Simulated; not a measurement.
# Ag2Ge2Ca, r2SCAN: a self-consistent calculation at fixed positions

Program: an electronic-structure code (development build), plane waves with its own PAW datasets. The cell is strained, with displaced atoms. It was generated, and needn't be a real material.

## Input

Lengths are in Å, energies in eV and positions fractional. Keys for the starting density, mixing and convergence are left out.

```yaml
crystal:
  lattice:
    - [-0.028661, 4.394735, 0.041247]
    - [4.376552, -0.028661, -0.045832]
    - [2.231792, 2.130978, -5.567383]
  atoms:
    - { symbol: Ag, position: [0.744698, 0.266854, 0.484817] }
    - { symbol: Ag, position: [0.24186, 0.763388, 0.513955] }
    - { symbol: Ge, position: [0.409273, 0.382108, 0.221184] }
    - { symbol: Ge, position: [0.58891, 0.609651, 0.766376] }
    - { symbol: Ca, position: [0.019269, 0.986936, 0.026077] }
kpoints:
  mp_grid: { grid: [5, 5, 3], shift: [0.0, 0.0, 0.0] }
magnetization:
  spin_polarized: false
scf:
  occupations: { method: gaussian, width: 0.1314 }
  lower_state_search: "off"
hamiltonian:
  pseudopotentials: { kind: paw }
  xc: r2scan
basis:
  ecutwfc: 500
```

## Result

- Free energy: -25636.6724 eV per cell, -5127.3345 eV per atom (its zero depends on the PAW datasets)
- Energy extrapolated to zero smearing: -25636.6655 eV per cell
- Valence electrons: 76
- k-points at the start of the run: 38
- Spin: not polarised

Electrons near each atom are the smooth valence density's integral over a sphere (radii in Å: Ag 1.40, Ge 1.40, Ca 1.40). The spheres may overlap, only waves up to 11 Å⁻¹ are summed, and the values aren't ionic charges.

| Atom | Electrons |
|---|---|
| Ag 1 | 18.14 |
| Ag 2 | 18.16 |
| Ge 3 | 13.01 |
| Ge 4 | 13.00 |
| Ca 5 | 8.34 |

Long-wave Fourier components of the smooth valence density, as its integral over the cell times exp(-iG·r), in electrons:

| h k l | d, Å | Re | Im |
|---|---|---|---|
| 0 0 1 | 5.564 | -21.8 | -1.32 |
| 1 0 0 | 4.113 | -11.9 | -0.95 |
| 0 1 1 | 4.101 | -12.5 | -1.44 |
| 1 0 1 | 4.061 | -5.48 | -2.49 |
| 0 1 0 | 4.044 | -10.4 | 0.16 |
| 1 -1 0 | 3.120 | -0.64 | -5.12 |
| 1 1 1 | 3.081 | -0.79 | 1.49 |
| 1 0 -1 | 2.861 | 10.6 | -0.12 |
| 0 1 2 | 2.859 | 19.5 | -0.61 |
| 1 0 2 | 2.809 | 12.8 | -1.47 |
| 0 1 -1 | 2.801 | 17.6 | 0.90 |
| 0 0 2 | 2.782 | 10.6 | -2.90 |
| 1 -1 -1 | 2.755 | 33.8 | 2.63 |
| 1 1 2 | 2.697 | 27.5 | -2.87 |

This state isn't known to be the ground state.
